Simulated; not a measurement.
# P10Gd2, PBE: a self-consistent calculation at fixed positions

Program: an electronic-structure code (development build), plane waves with its own PAW datasets. The cell is strained, with displaced atoms. It was generated, and needn't be a real material.

## Input

Lengths are in Å, energies in eV and positions fractional. Keys for the starting density, mixing and convergence are left out.

```yaml
crystal:
  lattice:
    - [4.92379, 0.057984, -0.003745]
    - [0.111144, 9.302365, 0.05248]
    - [-1.172583, 0.015356, 5.292157]
  atoms:
    - { symbol: P, position: [0.288776, 0.248742, 0.902935] }
    - { symbol: P, position: [0.717675, 0.751874, 0.097597] }
    - { symbol: P, position: [0.377863, 0.593382, 0.042368] }
    - { symbol: P, position: [0.615119, 0.091609, 0.958199] }
    - { symbol: P, position: [0.632005, 0.414209, 0.953418] }
    - { symbol: P, position: [0.377299, 0.902816, 0.044588] }
    - { symbol: P, position: [0.27677, 0.521091, 0.398116] }
    - { symbol: P, position: [0.712547, 0.034895, 0.586091] }
    - { symbol: P, position: [0.731692, 0.46366, 0.582025] }
    - { symbol: P, position: [0.294891, 0.970333, 0.400544] }
    - { symbol: Gd, position: [0.995195, 0.24326, 0.352317] }
    - { symbol: Gd, position: [0.974469, 0.759587, 0.627934] }
kpoints:
  mp_grid: { grid: [4, 2, 4], shift: [0.0, 0.5, 0.5] }
magnetization:
  spin_polarized: false
scf:
  occupations: { method: fermi_dirac }
  lower_state_search: "off"
hamiltonian:
  pseudopotentials: { kind: paw }
  xc: pbe
basis:
  ecutwfc: 420
```

## Result

- Free energy: -26212.9997 eV per cell, -2184.4166 eV per atom (its zero depends on the PAW datasets)
- Energy extrapolated to zero smearing: -26212.1500 eV per cell
- Valence electrons: 86
- k-points at the start of the run: 16
- Spin: not polarised

Electrons near each atom are the smooth valence density's integral over a sphere (radii in Å: P 1.39, Gd 1.40). The spheres may overlap, only waves up to 11 Å⁻¹ are summed, and the values aren't ionic charges.

| Atom | Electrons |
|---|---|
| P 1 | 4.69 |
| P 2 | 4.77 |
| P 3 | 4.87 |
| P 4 | 4.92 |
| P 5 | 4.82 |
| P 6 | 4.97 |
| P 7 | 4.60 |
| P 8 | 4.73 |
| P 9 | 4.61 |
| P 10 | 4.78 |
| Gd 11 | 15.86 |
| Gd 12 | 15.81 |

Long-wave Fourier components of the smooth valence density, as its integral over the cell times exp(-iG·r), in electrons:

| h k l | d, Å | Re | Im |
|---|---|---|---|
| 0 1 0 | 9.300 | 1.62 | -0.29 |
| 0 0 1 | 5.291 | -11.4 | -1.80 |
| 1 0 0 | 4.805 | 14.5 | 2.81 |
| 0 2 0 | 4.650 | -16.9 | 0.86 |
| 0 1 1 | 4.621 | -15.0 | -0.54 |
| 0 1 -1 | 4.577 | 13.1 | -0.80 |
| 1 1 0 | 4.314 | -0.23 | -0.22 |
| 1 -1 0 | 4.225 | 1.35 | 0.22 |
| 1 0 -1 | 4.018 | -17.3 | -1.02 |
| 1 1 -1 | 3.706 | 19.1 | 0.14 |
| 1 -1 -1 | 3.671 | -20.0 | -0.82 |
| 0 2 1 | 3.512 | 5.99 | -0.08 |
| 0 2 -1 | 3.474 | 9.25 | -1.28 |
| 1 2 0 | 3.385 | -26.2 | -1.58 |

This state isn't known to be the ground state.
